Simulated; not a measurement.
# SC4Ni, a composed functional: a self-consistent calculation at fixed positions

Program: an electronic-structure code (development build), plane waves with its own PAW datasets. The cell is a known structure type with other elements put in, at an estimated volume. It was generated, and needn't be a real material.

## Input

Lengths are in Å, energies in eV and positions fractional. Keys for the starting density, mixing and convergence are left out.

```yaml
crystal:
  lattice:
    - [0.0, 3.42599378, 3.42599378]
    - [3.42599378, 0.0, 3.42599378]
    - [3.42599378, 3.42599378, 0.0]
  atoms:
    - { symbol: S, position: [0.0, 0.0, 0.0] }
    - { symbol: C, position: [0.88, 0.88, 0.88] }
    - { symbol: C, position: [0.88, 0.88, 0.36] }
    - { symbol: C, position: [0.36, 0.88, 0.88] }
    - { symbol: C, position: [0.88, 0.36, 0.88] }
    - { symbol: Ni, position: [0.75, 0.75, 0.75] }
kpoints:
  mp_grid: { grid: [5, 5, 5], shift: [0.0, 0.0, 0.0] }
magnetization:
  spin_polarized: false
scf:
  occupations: { method: fermi_dirac }
  lower_state_search: "off"
hamiltonian:
  pseudopotentials: { kind: paw }
  xc:
    exchange: { pbe: { weight: 1.0, kappa: 1.072, mu: 0.2793 } }
    correlation: pbesol
basis:
  ecutwfc: 420
```

## Result

- Free energy: -7788.6342 eV per cell, -1298.1057 eV per atom (its zero depends on the PAW datasets)
- Energy extrapolated to zero smearing: -7788.6028 eV per cell
- Valence electrons: 40
- k-points at the start of the run: 10
- Spin: not polarised

Electrons near each atom are the smooth valence density's integral over a sphere (radii in Å: S 1.32, C 1.06, Ni 1.38). The spheres may overlap, only waves up to 11 Å⁻¹ are summed, and the values aren't ionic charges.

| Atom | Electrons |
|---|---|
| S 1 | 9.53 |
| C 2 | 4.83 |
| C 3 | 4.83 |
| C 4 | 4.83 |
| C 5 | 4.83 |
| Ni 6 | 21.03 |

Long-wave Fourier components of the smooth valence density, as its integral over the cell times exp(-iG·r), in electrons:

| h k l | d, Å | Re | Im |
|---|---|---|---|
| 0 0 1 | 3.956 | 8.18 | 18.8 |
| 0 1 0 | 3.956 | 8.18 | 18.8 |
| 1 0 0 | 3.956 | 8.18 | 18.8 |
| 1 1 1 | 3.956 | 8.18 | -18.8 |
| 0 1 1 | 3.426 | -10.4 | 0.00 |
| 1 0 1 | 3.426 | -10.4 | 0.00 |
| 1 1 0 | 3.426 | -10.4 | 0.00 |
| 0 1 -1 | 2.422 | 13.7 | 0.00 |
| 1 0 -1 | 2.422 | 13.7 | 0.00 |
| 1 1 2 | 2.422 | 13.7 | 0.00 |
| 1 2 1 | 2.422 | 13.7 | 0.00 |
| 1 -1 0 | 2.422 | 13.7 | 0.00 |
| 2 1 1 | 2.422 | 13.7 | 0.00 |
| 0 1 2 | 2.066 | -0.77 | -8.62 |

This state isn't known to be the ground state.
